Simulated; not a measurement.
# ReTbY2O6, a composed functional: a self-consistent calculation at fixed positions

Program: an electronic-structure code (development build), plane waves with its own PAW datasets. The cell is a known structure type with other elements put in, then strained and with its atoms displaced. It was generated, and needn't be a real material.

## Input

Lengths are in Å, energies in eV and positions fractional. Keys for the starting density, mixing and convergence are left out.

```yaml
crystal:
  lattice:
    - [0.001813, 4.083891, 4.073566]
    - [4.069462, 0.001624, 4.073755]
    - [4.072831, 4.08745, -0.001745]
  atoms:
    - { symbol: Re, position: [0.991624, 0.985867, 0.031887] }
    - { symbol: Tb, position: [0.489221, 0.493482, 0.506993] }
    - { symbol: "Y", position: [0.247479, 0.27435, 0.210105] }
    - { symbol: "Y", position: [0.774597, 0.761551, 0.726797] }
    - { symbol: O, position: [0.737522, 0.268273, 0.229715] }
    - { symbol: O, position: [0.246159, 0.807608, 0.215535] }
    - { symbol: O, position: [0.238627, 0.75183, 0.748577] }
    - { symbol: O, position: [0.734374, 0.255543, 0.756047] }
    - { symbol: O, position: [0.251825, 0.232503, 0.800044] }
    - { symbol: O, position: [0.775793, 0.742833, 0.194974] }
kpoints:
  mp_grid: { grid: [4, 4, 4], shift: [0.0, 0.0, 0.0] }
magnetization:
  spin_polarized: false
scf:
  occupations: { method: fermi_dirac }
  lower_state_search: "off"
hamiltonian:
  pseudopotentials: { kind: paw }
  xc: { exchange: { b88: 0.49, rpbe: 0.51 }, correlation: lyp }
basis:
  ecutwfc: 420
```

## Result

- Free energy: -31970.5370 eV per cell, -3197.0537 eV per atom (its zero depends on the PAW datasets)
- Energy extrapolated to zero smearing: -31970.2050 eV per cell
- Valence electrons: 92
- k-points at the start of the run: 36
- Spin: not polarised

Electrons near each atom are the smooth valence density's integral over a sphere (radii in Å: Re 1.40, Tb 1.40, Y 1.40, O 0.95). The spheres may overlap, only waves up to 11 Å⁻¹ are summed, and the values aren't ionic charges.

| Atom | Electrons |
|---|---|
| Re 1 | 14.48 |
| Tb 2 | 17.82 |
| Y 3 | 8.65 |
| Y 4 | 8.63 |
| O 5 | 5.76 |
| O 6 | 5.82 |
| O 7 | 5.72 |
| O 8 | 5.71 |
| O 9 | 5.75 |
| O 10 | 5.76 |

Long-wave Fourier components of the smooth valence density, as its integral over the cell times exp(-iG·r), in electrons:

| h k l | d, Å | Re | Im |
|---|---|---|---|
| 0 0 1 | 4.710 | 2.35 | -1.16 |
| 1 1 1 | 4.708 | -8.39 | -1.62 |
| 0 1 0 | 4.705 | -2.92 | 0.17 |
| 1 0 0 | 4.705 | -2.09 | -0.59 |
| 1 0 1 | 4.085 | 21.2 | -3.77 |
| 1 1 0 | 4.074 | 21.1 | 4.40 |
| 0 1 1 | 4.070 | 20.8 | -2.68 |
| 0 1 -1 | 2.885 | 20.5 | 0.85 |
| 1 1 2 | 2.885 | 18.5 | -1.15 |
| 2 1 1 | 2.884 | 20.2 | 2.93 |
| 1 -1 0 | 2.881 | 20.6 | -4.48 |
| 1 0 -1 | 2.880 | 20.1 | 1.09 |
| 1 2 1 | 2.879 | 19.9 | -2.52 |
| 1 0 2 | 2.463 | -1.77 | -2.95 |

This state isn't known to be the ground state.
